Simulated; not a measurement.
# La2Se4V2O2, RPBE: a self-consistent calculation at fixed positions

Program: an electronic-structure code (development build), plane waves with its own PAW datasets. The cell is disordered. It was generated, and needn't be a real material.

## Input

Lengths are in Å, energies in eV and positions fractional. Keys for the starting density, mixing and convergence are left out.

```yaml
crystal:
  lattice:
    - [6.484048, -0.32959, 0.548076]
    - [0.734854, 5.020531, 0.756799]
    - [-0.111391, -0.222789, 6.623356]
  atoms:
    - { symbol: La, position: [0.597227, 0.512237, 0.469118] }
    - { symbol: La, position: [0.124903, 0.360523, 0.259988] }
    - { symbol: Se, position: [0.207372, 0.653014, 0.754726] }
    - { symbol: Se, position: [0.959449, 0.854752, 0.485307] }
    - { symbol: Se, position: [0.050922, 0.181253, 0.71993] }
    - { symbol: Se, position: [0.951551, 0.901197, 0.047586] }
    - { symbol: V, position: [0.433593, 0.141888, 0.881351] }
    - { symbol: V, position: [0.755449, 0.493338, 0.934765] }
    - { symbol: O, position: [0.655287, 0.025718, 0.32256] }
    - { symbol: O, position: [0.40965, 0.927826, 0.224737] }
kpoints:
  mp_grid: { grid: [3, 4, 3], shift: [0.5, 0.0, 0.0] }
magnetization:
  spin_polarized: false
scf:
  occupations: { method: gaussian, width: 0.0226 }
  lower_state_search: "off"
hamiltonian:
  pseudopotentials: { kind: paw }
  xc: rpbe
basis:
  ecutwfc: 420
```

## Result

- Free energy: -41386.7680 eV per cell, -4138.6768 eV per atom (its zero depends on the PAW datasets)
- Energy extrapolated to zero smearing: -41386.7666 eV per cell
- Valence electrons: 124
- k-points at the start of the run: 19
- Spin: not polarised

Electrons near each atom are the smooth valence density's integral over a sphere (radii in Å: La 1.40, Se 1.40, V 1.40, O 0.95). The spheres may overlap, only waves up to 11 Å⁻¹ are summed, and the values aren't ionic charges.

| Atom | Electrons |
|---|---|
| La 1 | 8.17 |
| La 2 | 8.24 |
| Se 3 | 15.00 |
| Se 4 | 15.08 |
| Se 5 | 15.13 |
| Se 6 | 14.98 |
| V 7 | 11.63 |
| V 8 | 11.68 |
| O 9 | 5.39 |
| O 10 | 5.41 |

Long-wave Fourier components of the smooth valence density, as its integral over the cell times exp(-iG·r), in electrons:

| h k l | d, Å | Re | Im |
|---|---|---|---|
| 0 0 1 | 6.575 | 5.83 | 14.8 |
| 1 0 0 | 6.468 | 26.5 | -3.12 |
| 0 1 0 | 5.073 | 11.7 | 5.20 |
| 1 0 1 | 4.751 | 10.4 | 9.32 |
| 1 0 -1 | 4.483 | -18.1 | -6.49 |
| 0 1 1 | 4.239 | 7.56 | -16.0 |
| 1 1 0 | 4.198 | 7.45 | 9.53 |
| 0 1 -1 | 3.826 | -5.80 | 3.91 |
| 1 -1 0 | 3.813 | 12.0 | -11.3 |
| 1 1 1 | 3.758 | -1.22 | 6.17 |
| 1 -1 -1 | 3.366 | -8.19 | -9.34 |
| 1 1 -1 | 3.353 | -12.0 | -13.2 |
| 0 0 2 | 3.288 | -2.29 | 11.8 |
| 1 -1 1 | 3.236 | -3.83 | -14.2 |

This state isn't known to be the ground state.
